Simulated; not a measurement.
# PbPtCa3, a composed functional: a self-consistent calculation at fixed positions

Program: an electronic-structure code (development build), plane waves with its own PAW datasets. The cell is a known structure type with other elements put in, at an estimated volume. It was generated, and needn't be a real material.

## Input

Lengths are in Å, energies in eV and positions fractional. Keys for the starting density, mixing and convergence are left out.

```yaml
crystal:
  lattice:
    - [5.077828, 0.0, 0.0]
    - [0.0, 5.077828, 0.0]
    - [0.0, 0.0, 5.077828]
  atoms:
    - { symbol: Pb, position: [0.5, 0.5, 0.5] }
    - { symbol: Pt, position: [0.0, 0.0, 0.0] }
    - { symbol: Ca, position: [0.0, 0.5, 0.5] }
    - { symbol: Ca, position: [0.5, 0.0, 0.5] }
    - { symbol: Ca, position: [0.5, 0.5, 0.0] }
kpoints:
  mp_grid: { grid: [4, 4, 4], shift: [0.5, 0.5, 0.5] }
magnetization:
  spin_polarized: false
scf:
  occupations: { method: fermi_dirac }
  lower_state_search: "off"
hamiltonian:
  pseudopotentials: { kind: paw }
  xc:
    exchange: { pbe: { weight: 1.0, kappa: 1.122, mu: 0.1277 } }
    correlation: pbesol
basis:
  ecutwfc: 420
```

## Result

- Free energy: -29542.8755 eV per cell, -5908.5751 eV per atom (its zero depends on the PAW datasets)
- Energy extrapolated to zero smearing: -29542.8428 eV per cell
- Valence electrons: 62
- k-points at the start of the run: 4
- Spin: not polarised

Electrons near each atom are the smooth valence density's integral over a sphere (radii in Å: Pb 1.40, Pt 1.40, Ca 1.40). The spheres may overlap, only waves up to 11 Å⁻¹ are summed, and the values aren't ionic charges.

| Atom | Electrons |
|---|---|
| Pb 1 | 12.90 |
| Pt 2 | 16.72 |
| Ca 3 | 8.77 |
| Ca 4 | 8.77 |
| Ca 5 | 8.77 |

Long-wave Fourier components of the smooth valence density, as its integral over the cell times exp(-iG·r), in electrons:

| h k l | d, Å | Re | Im |
|---|---|---|---|
| 0 0 1 | 5.078 | -3.89 | 0.00 |
| 0 1 0 | 5.078 | -3.89 | 0.00 |
| 1 0 0 | 5.078 | -3.89 | 0.00 |
| 0 1 1 | 3.591 | 15.3 | 0.00 |
| 0 1 -1 | 3.591 | 15.3 | 0.00 |
| 1 0 1 | 3.591 | 15.3 | 0.00 |
| 1 0 -1 | 3.591 | 15.3 | 0.00 |
| 1 1 0 | 3.591 | 15.3 | 0.00 |
| 1 -1 0 | 3.591 | 15.3 | 0.00 |
| 1 1 1 | 2.932 | 19.9 | 0.00 |
| 1 1 -1 | 2.932 | 19.9 | 0.00 |
| 1 -1 1 | 2.932 | 19.9 | 0.00 |
| 1 -1 -1 | 2.932 | 19.9 | 0.00 |
| 0 0 2 | 2.539 | 29.5 | 0.00 |

This state isn't known to be the ground state.
